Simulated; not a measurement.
# F6AgSn, r2SCAN: a self-consistent calculation at fixed positions

Program: an electronic-structure code (development build), plane waves with its own PAW datasets. The cell is strained, with displaced atoms. It was generated, and needn't be a real material.

## Input

Lengths are in Å, energies in eV and positions fractional. Keys for the starting density, mixing and convergence are left out.

```yaml
crystal:
  lattice:
    - [5.130751, 0.000873, 0.001877]
    - [-2.49268, 4.541529, -0.000421]
    - [0.069154, -2.70814, 4.851471]
  atoms:
    - { symbol: F, position: [0.243781, 0.867889, 0.760331] }
    - { symbol: F, position: [0.751458, 0.15942, 0.274018] }
    - { symbol: F, position: [0.563828, 0.434139, 0.727238] }
    - { symbol: F, position: [0.420795, 0.560173, 0.282852] }
    - { symbol: F, position: [0.847306, 0.118097, 0.736577] }
    - { symbol: F, position: [0.134324, 0.849327, 0.235761] }
    - { symbol: Ag, position: [0.001212, 0.994543, 0.980903] }
    - { symbol: Sn, position: [0.473174, 0.983121, 0.521828] }
kpoints:
  mp_grid: { grid: [4, 5, 4], shift: [0.0, 0.0, 0.5] }
magnetization:
  spin_polarized: false
scf:
  occupations: { method: fermi_dirac }
  lower_state_search: "off"
hamiltonian:
  pseudopotentials: { kind: paw }
  xc: r2scan
basis:
  ecutwfc: 500
```

## Result

- Free energy: -18499.8597 eV per cell, -2312.4825 eV per atom (its zero depends on the PAW datasets)
- Energy extrapolated to zero smearing: -18499.7999 eV per cell
- Valence electrons: 75
- k-points at the start of the run: 40
- Spin: not polarised

Electrons near each atom are the smooth valence density's integral over a sphere (radii in Å: F 0.96, Ag 1.40, Sn 1.40). The spheres may overlap, only waves up to 11 Å⁻¹ are summed, and the values aren't ionic charges.

| Atom | Electrons |
|---|---|
| F 1 | 6.88 |
| F 2 | 6.70 |
| F 3 | 6.77 |
| F 4 | 6.78 |
| F 5 | 6.80 |
| F 6 | 6.75 |
| Ag 7 | 18.16 |
| Sn 8 | 13.19 |

Long-wave Fourier components of the smooth valence density, as its integral over the cell times exp(-iG·r), in electrons:

| h k l | d, Å | Re | Im |
|---|---|---|---|
| 0 0 1 | 4.852 | 2.38 | 3.35 |
| 1 0 0 | 4.358 | 1.93 | -1.83 |
| 1 -1 0 | 4.258 | 1.58 | -1.85 |
| 0 1 -1 | 4.248 | 2.78 | -3.68 |
| 0 1 0 | 3.966 | 28.2 | 1.46 |
| 1 -1 1 | 3.768 | 27.1 | -0.11 |
| 1 0 -1 | 3.735 | 27.5 | -0.22 |
| 1 0 1 | 2.904 | 19.3 | -0.66 |
| 1 -1 -1 | 2.830 | 14.4 | -3.68 |
| 0 1 -2 | 2.750 | 14.9 | 0.80 |
| 1 1 -1 | 2.620 | 9.87 | 1.42 |
| 1 -2 1 | 2.587 | 2.18 | -0.46 |
| 2 -1 0 | 2.564 | 0.13 | 0.01 |
| 0 1 1 | 2.526 | 8.58 | 4.78 |

This state isn't known to be the ground state.
